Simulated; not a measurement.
# V2F4, r2SCAN +U with spin-orbit coupling: a self-consistent calculation at fixed positions

Program: an electronic-structure code (development build), plane waves with its own PAW datasets. The cell is a known structure type with other elements put in, at an estimated volume. It was generated, and needn't be a real material.

## Input

Lengths are in Å, energies in eV and positions fractional. Keys for the starting density, mixing and convergence are left out.

```yaml
crystal:
  lattice:
    - [4.99556867, 0.0, 0.0]
    - [0.0, 4.99556867, 0.0]
    - [0.0, 0.0, 3.28384544]
  atoms:
    - { symbol: V, position: [0.0, 0.0, 0.0] }
    - { symbol: V, position: [0.5, 0.5, 0.5] }
    - { symbol: F, position: [0.304, 0.304, 0.0] }
    - { symbol: F, position: [0.696, 0.696, 0.0] }
    - { symbol: F, position: [0.804, 0.196, 0.5] }
    - { symbol: F, position: [0.196, 0.804, 0.5] }
kpoints:
  mp_grid: { grid: [4, 4, 6], shift: [0.0, 0.0, 0.5] }
magnetization:
  noncollinear: true
  spin_orbit: true
scf:
  occupations: { method: fermi_dirac, width: 0.0982 }
hamiltonian:
  pseudopotentials: { kind: paw_fr }
  xc: r2scan
  hubbard:
    projectors: all-electron-ortho-atomic
    sites: [{ species: V, l: d, u_eff: 4.05 }]
basis:
  ecutwfc: 500
```

## Result

- Free energy: -9068.3624 eV per cell, -1511.3937 eV per atom (its zero depends on the PAW datasets)
- Energy extrapolated to zero smearing: -9068.2601 eV per cell
- Valence electrons: 54
- k-points at the start of the run: 18
- Spin: spinor wavefunctions, with every site's spin moment under 0.01 μB

Electrons near each atom are the smooth valence density's integral over a sphere (radii in Å: V 1.40, F 0.96). The spheres may overlap, only waves up to 11 Å⁻¹ are summed, and the values aren't ionic charges.

| Atom | Electrons |
|---|---|
| V 1 | 11.89 |
| V 2 | 11.89 |
| F 3 | 6.76 |
| F 4 | 6.76 |
| F 5 | 6.76 |
| F 6 | 6.76 |

Eigenvalues of the Hubbard occupation matrices (spin and orbital together):

- V 1 3d: 0.03 0.03 0.08 0.08 0.08 0.08 0.53 0.53 0.99 0.99
- V 2 3d: 0.03 0.03 0.08 0.08 0.08 0.08 0.53 0.53 0.99 0.99

Long-wave Fourier components of the smooth valence density, as its integral over the cell times exp(-iG·r), in electrons:

| h k l | d, Å | Re | Im |
|---|---|---|---|
| 1 1 0 | 3.532 | 21.0 | 0.00 |
| 1 -1 0 | 3.532 | 21.0 | 0.00 |
| 0 1 1 | 2.744 | 8.55 | 0.00 |
| 0 1 -1 | 2.744 | 8.55 | 0.00 |
| 1 0 1 | 2.744 | 8.55 | 0.00 |
| 1 0 -1 | 2.744 | 8.55 | 0.00 |
| 0 2 0 | 2.498 | -0.71 | 0.00 |
| 2 0 0 | 2.498 | -0.71 | 0.00 |
| 1 1 1 | 2.405 | -16.9 | 0.00 |
| 1 1 -1 | 2.405 | -16.9 | 0.00 |
| 1 -1 1 | 2.405 | 16.9 | 0.00 |
| 1 -1 -1 | 2.405 | 16.9 | 0.00 |
| 1 2 0 | 2.234 | 10.5 | 0.00 |
| 1 -2 0 | 2.234 | -10.5 | 0.00 |

A later search on this cell and these settings reached a lower state, so the state above isn't the ground state.
